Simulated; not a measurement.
# Mo4Co12, PBE: a self-consistent calculation at fixed positions

Program: an electronic-structure code (development build), plane waves with its own PAW datasets. The cell is a slab in vacuum. It was generated, and needn't be a real material.

## Input

Lengths are in Å, energies in eV and positions fractional. Keys for the starting density, mixing and convergence are left out.

```yaml
crystal:
  lattice:
    - [6.465086, 0.0, 0.0]
    - [1.966073, 4.642446, 0.0]
    - [0.0, 0.0, 17.821003]
  atoms:
    - { symbol: Mo, position: [0.416921, 0.279832, 0.025246] }
    - { symbol: Mo, position: [0.85054, 0.058451, 0.190555] }
    - { symbol: Mo, position: [0.829283, 0.57948, 0.056985] }
    - { symbol: Mo, position: [0.286611, 0.376736, 0.222462] }
    - { symbol: Co, position: [0.415262, 0.798179, 0.027895] }
    - { symbol: Co, position: [0.868602, 0.56533, 0.197685] }
    - { symbol: Co, position: [0.547713, 0.980597, 0.14289] }
    - { symbol: Co, position: [0.014837, 0.738893, 0.309093] }
    - { symbol: Co, position: [0.127663, 0.171585, 0.115244] }
    - { symbol: Co, position: [0.605514, 0.952327, 0.276175] }
    - { symbol: Co, position: [0.832025, 0.079283, 0.057327] }
    - { symbol: Co, position: [0.292564, 0.857826, 0.222354] }
    - { symbol: Co, position: [0.150112, 0.663193, 0.105462] }
    - { symbol: Co, position: [0.61341, 0.46526, 0.279244] }
    - { symbol: Co, position: [0.560671, 0.471084, 0.141302] }
    - { symbol: Co, position: [0.021925, 0.230802, 0.307672] }
kpoints:
  mp_grid: { grid: [3, 4, 1], shift: [0.0, 0.5, 0.0] }
magnetization:
  spin_polarized: false
scf:
  occupations: { method: fermi_dirac }
  lower_state_search: "off"
hamiltonian:
  pseudopotentials: { kind: paw }
  xc: pbe
basis:
  ecutwfc: 420
```

## Result

- Free energy: -81326.0595 eV per cell, -5082.8787 eV per atom (its zero depends on the PAW datasets)
- Energy extrapolated to zero smearing: -81325.5460 eV per cell
- Valence electrons: 260
- k-points at the start of the run: 6
- Spin: not polarised

Electrons near each atom are the smooth valence density's integral over a sphere (radii in Å: Mo 1.40, Co 1.39). The spheres may overlap, only waves up to 11 Å⁻¹ are summed, and the values aren't ionic charges.

| Atom | Electrons |
|---|---|
| Mo 1 | 12.63 |
| Mo 2 | 13.16 |
| Mo 3 | 12.80 |
| Mo 4 | 13.04 |
| Co 5 | 16.74 |
| Co 6 | 17.34 |
| Co 7 | 17.45 |
| Co 8 | 16.60 |
| Co 9 | 17.24 |
| Co 10 | 16.90 |
| Co 11 | 17.06 |
| Co 12 | 17.11 |
| Co 13 | 17.22 |
| Co 14 | 16.78 |
| Co 15 | 17.40 |
| Co 16 | 16.56 |

Long-wave Fourier components of the smooth valence density, as its integral over the cell times exp(-iG·r), in electrons:

| h k l | d, Å | Re | Im |
|---|---|---|---|
| 0 0 1 | 17.821 | 104 | -187 |
| 0 0 2 | 8.911 | -56.3 | -88.8 |
| 1 0 0 | 5.953 | -2.15 | 7.42 |
| 0 0 3 | 5.940 | -0.24 | 0.21 |
| 1 0 1 | 5.646 | -7.21 | -8.03 |
| 1 0 -1 | 5.646 | -24.5 | 2.94 |
| 1 0 2 | 4.950 | -11.5 | 2.89 |
| 1 0 -2 | 4.950 | -7.22 | -20.0 |
| 1 1 0 | 4.643 | 2.64 | -8.00 |
| 0 1 0 | 4.642 | 4.13 | 7.92 |
| 1 1 1 | 4.493 | -2.30 | -2.11 |
| 1 1 -1 | 4.493 | 10.2 | -2.96 |
| 0 1 1 | 4.492 | 10.5 | 2.14 |
| 0 1 -1 | 4.492 | -1.05 | 2.83 |

This state isn't known to be the ground state.
